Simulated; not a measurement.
# F3CdCa, Hartree-Fock: a self-consistent calculation at fixed positions

Program: an electronic-structure code (development build), plane waves with its own PAW datasets. The cell is a known structure type with other elements put in, then strained and with its atoms displaced. It was generated, and needn't be a real material.

## Input

Lengths are in Å, energies in eV and positions fractional. Keys for the starting density, mixing and convergence are left out.

```yaml
crystal:
  lattice:
    - [4.287941, 0.000102, 0.060584]
    - [0.000102, 4.045736, 0.009781]
    - [0.060584, 0.009781, 4.124551]
  atoms:
    - { symbol: F, position: [0.996691, 0.521536, 0.519595] }
    - { symbol: F, position: [0.483507, 0.989505, 0.481617] }
    - { symbol: F, position: [0.494785, 0.441258, 0.002705] }
    - { symbol: Cd, position: [0.014581, 0.989786, 0.019738] }
    - { symbol: Ca, position: [0.50646, 0.487217, 0.510641] }
kpoints:
  mp_grid: { grid: [3, 3, 3], shift: [0, 0, 0] }
magnetization:
  spin_polarized: false
scf:
  occupations: { method: fermi_dirac, width: 0.0109 }
hamiltonian:
  pseudopotentials: { kind: paw }
  xc: hf
basis:
  ecutwfc: 420
```

## Result

The hybrid ran on the mesh above. Its free energy and density were then corrected to a 4×5×5 mesh, by adding the change that a PBE run showed between the two meshes.

- Free energy: -12399.2812 eV per cell, -2479.8562 eV per atom (its zero depends on the PAW datasets)
- Valence electrons: 51
- k-points at the start of the run: 14
- Spin: not polarised

Electrons near each atom are the smooth valence density's integral over a sphere (radii in Å: F 0.96, Cd 1.40, Ca 1.40). The spheres may overlap, only waves up to 11 Å⁻¹ are summed, and the values aren't ionic charges.

| Atom | Electrons |
|---|---|
| F 1 | 6.86 |
| F 2 | 6.91 |
| F 3 | 6.89 |
| Cd 4 | 18.35 |
| Ca 5 | 9.14 |

Long-wave Fourier components of the smooth valence density, as its integral over the cell times exp(-iG·r), in electrons:

| h k l | d, Å | Re | Im |
|---|---|---|---|
| 1 0 0 | 4.287 | 2.45 | -1.90 |
| 0 0 1 | 4.123 | 2.42 | -1.54 |
| 0 1 0 | 4.046 | 2.89 | -0.56 |
| 1 0 1 | 3.015 | 13.1 | -1.76 |
| 1 -1 0 | 2.942 | 12.9 | -5.65 |
| 1 1 0 | 2.942 | 13.0 | 1.75 |
| 1 0 -1 | 2.930 | 13.3 | -0.56 |
| 0 1 1 | 2.895 | 13.3 | -5.02 |
| 0 1 -1 | 2.881 | 13.2 | 1.38 |
| 1 1 1 | 2.422 | 20.7 | 0.48 |
| 1 -1 1 | 2.414 | 20.7 | -3.08 |
| 1 -1 -1 | 2.377 | 20.7 | -0.68 |
| 1 1 -1 | 2.369 | 20.7 | 2.87 |
| 2 0 0 | 2.143 | 27.1 | -0.80 |

This state isn't known to be the ground state.
